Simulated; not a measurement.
# Ba2Sn2Cu4Se8, r2SCAN: a self-consistent calculation at fixed positions

Program: an electronic-structure code (development build), plane waves with its own PAW datasets. The cell is strained, with displaced atoms. It was generated, and needn't be a real material.

## Input

Lengths are in Å, energies in eV and positions fractional. Keys for the starting density, mixing and convergence are left out.

```yaml
crystal:
  lattice:
    - [-10.949747, -0.022348, 0.005148]
    - [-0.012853, -5.517197, 3.40318]
    - [0.009727, 5.428106, 3.254931]
  atoms:
    - { symbol: Ba, position: [0.01014, 0.616212, 0.642555] }
    - { symbol: Ba, position: [0.534119, 0.642157, 0.669003] }
    - { symbol: Sn, position: [0.751436, 0.381573, 0.114341] }
    - { symbol: Sn, position: [0.234531, 0.126161, 0.407854] }
    - { symbol: Cu, position: [0.905714, 0.060906, 0.458322] }
    - { symbol: Cu, position: [0.127751, 0.424233, 0.032128] }
    - { symbol: Cu, position: [0.627558, 0.034248, 0.469109] }
    - { symbol: Cu, position: [0.368319, 0.383203, 0.919059] }
    - { symbol: Se, position: [0.923396, 0.629019, 0.137587] }
    - { symbol: Se, position: [0.066853, 0.170623, 0.644656] }
    - { symbol: Se, position: [0.576327, 0.616717, 0.146183] }
    - { symbol: Se, position: [0.427279, 0.131668, 0.634106] }
    - { symbol: Se, position: [0.740648, 0.272891, 0.402256] }
    - { symbol: Se, position: [0.244736, 0.500083, 0.36251] }
    - { symbol: Se, position: [0.753552, 0.998587, 0.715529] }
    - { symbol: Se, position: [0.251632, 0.70443, 0.918882] }
kpoints:
  mp_grid: { grid: [2, 3, 3], shift: [0.5, 0.0, 0.5] }
magnetization:
  spin_polarized: false
scf:
  occupations: { method: cold, width: 0.0155 }
  lower_state_search: "off"
hamiltonian:
  pseudopotentials: { kind: paw }
  xc: r2scan
basis:
  ecutwfc: 500
```

## Result

- Free energy: -94364.5959 eV per cell, -5897.7872 eV per atom (its zero depends on the PAW datasets)
- Energy extrapolated to zero smearing: -94364.5959 eV per cell
- Valence electrons: 252
- k-points at the start of the run: 9
- Spin: not polarised

Electrons near each atom are the smooth valence density's integral over a sphere (radii in Å: Ba 1.40, Sn 1.40, Cu 1.40, Se 1.40). The spheres may overlap, only waves up to 11 Å⁻¹ are summed, and the values aren't ionic charges.

| Atom | Electrons |
|---|---|
| Ba 1 | 7.42 |
| Ba 2 | 7.36 |
| Sn 3 | 12.62 |
| Sn 4 | 12.38 |
| Cu 5 | 18.96 |
| Cu 6 | 18.68 |
| Cu 7 | 19.05 |
| Cu 8 | 19.19 |
| Se 9 | 15.20 |
| Se 10 | 15.68 |
| Se 11 | 15.25 |
| Se 12 | 15.81 |
| Se 13 | 15.57 |
| Se 14 | 15.16 |
| Se 15 | 15.33 |
| Se 16 | 15.04 |

Long-wave Fourier components of the smooth valence density, as the integral over the cell of the density times exp(-iG·r), in electrons:

| h k l | d, Å | Re | Im |
|---|---|---|---|
| 1 0 0 | 10.950 | 4.42 | -0.80 |
| 0 1 0 | 5.756 | -15.4 | -39.3 |
| 0 0 1 | 5.620 | -22.1 | -3.71 |
| 2 0 0 | 5.475 | -27.9 | -8.01 |
| 0 1 -1 | 5.471 | -87.1 | 2.88 |
| 1 1 0 | 5.101 | -2.94 | 35.8 |
| 1 -1 0 | 5.089 | -1.74 | 40.8 |
| 1 0 -1 | 5.003 | -19.6 | -19.9 |
| 1 0 1 | 4.997 | 17.4 | -37.9 |
| 1 1 -1 | 4.902 | 10.1 | 0.76 |
| 1 -1 1 | 4.886 | -8.10 | -3.89 |
| 2 1 0 | 3.973 | 7.60 | 22.0 |
| 2 -1 0 | 3.961 | 1.25 | -11.3 |
| 2 0 -1 | 3.924 | 8.36 | -12.8 |

This state isn't known to be the ground state.
